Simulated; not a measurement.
# Sb2Ti2Na2O, r2SCAN: a self-consistent calculation at fixed positions

Program: an electronic-structure code (development build), plane waves with its own PAW datasets. The cell is a crystal's, with a point defect. It was generated, and needn't be a real material.

## Input

Lengths are in Å, energies in eV and positions fractional. Keys for the starting density, mixing and convergence are left out.

```yaml
crystal:
  lattice:
    - [-0.081363, 4.094072, -0.088602]
    - [4.400537, -0.081363, -0.011427]
    - [2.182369, 2.182998, -8.569004]
  atoms:
    - { symbol: Sb, position: [0.130097, 0.1059, 0.727798] }
    - { symbol: Sb, position: [0.932519, 0.899571, 0.202564] }
    - { symbol: Ti, position: [0.327966, 0.375012, 0.342767] }
    - { symbol: Na, position: [0.718215, 0.696222, 0.676965] }
    - { symbol: Na, position: [0.483043, 0.020291, 0.987312] }
    - { symbol: Ti, position: [0.954354, 0.483897, 0.998854] }
    - { symbol: O, position: [0.507951, 0.539881, 0.015783] }
kpoints:
  mp_grid: { grid: [5, 4, 2], shift: [0.5, 0.5, 0.5] }
magnetization:
  spin_polarized: false
scf:
  occupations: { method: fermi_dirac }
  lower_state_search: "off"
hamiltonian:
  pseudopotentials: { kind: paw }
  xc: r2scan
basis:
  ecutwfc: 500
```

## Result

- Free energy: -21553.8059 eV per cell, -3079.1151 eV per atom (its zero depends on the PAW datasets)
- Energy extrapolated to zero smearing: -21553.6812 eV per cell
- Valence electrons: 78
- k-points at the start of the run: 20
- Spin: not polarised

Electrons near each atom are the smooth valence density's integral over a sphere (radii in Å: Sb 1.40, Ti 1.40, Na 1.40, O 0.95). The spheres may overlap, only waves up to 11 Å⁻¹ are summed, and the values aren't ionic charges.

| Atom | Electrons |
|---|---|
| Sb 1 | 13.18 |
| Sb 2 | 13.27 |
| Ti 3 | 10.32 |
| Na 4 | 8.38 |
| Na 5 | 8.80 |
| Ti 6 | 11.10 |
| O 7 | 5.71 |

Long-wave Fourier components of the smooth valence density, as its integral over the cell times exp(-iG·r), in electrons:

| h k l | d, Å | Re | Im |
|---|---|---|---|
| 0 0 1 | 8.513 | 17.6 | -0.88 |
| 0 1 1 | 4.265 | 1.39 | 6.95 |
| 0 0 2 | 4.256 | -6.85 | -6.93 |
| 0 1 0 | 4.252 | 2.66 | -0.13 |
| 1 0 1 | 4.015 | 0.16 | 5.42 |
| 1 0 0 | 3.938 | 7.66 | -1.87 |
| 0 1 2 | 3.487 | -3.88 | -9.42 |
| 0 1 -1 | 3.465 | -1.55 | -1.44 |
| 1 0 2 | 3.387 | -3.37 | -5.33 |
| 1 0 -1 | 3.253 | 1.08 | 4.63 |
| 1 -1 0 | 3.054 | 22.1 | -4.05 |
| 1 1 1 | 2.939 | 20.2 | -10.4 |
| 1 -1 1 | 2.900 | -11.9 | -3.42 |
| 1 -1 -1 | 2.850 | -16.4 | -2.65 |

This state isn't known to be the ground state.
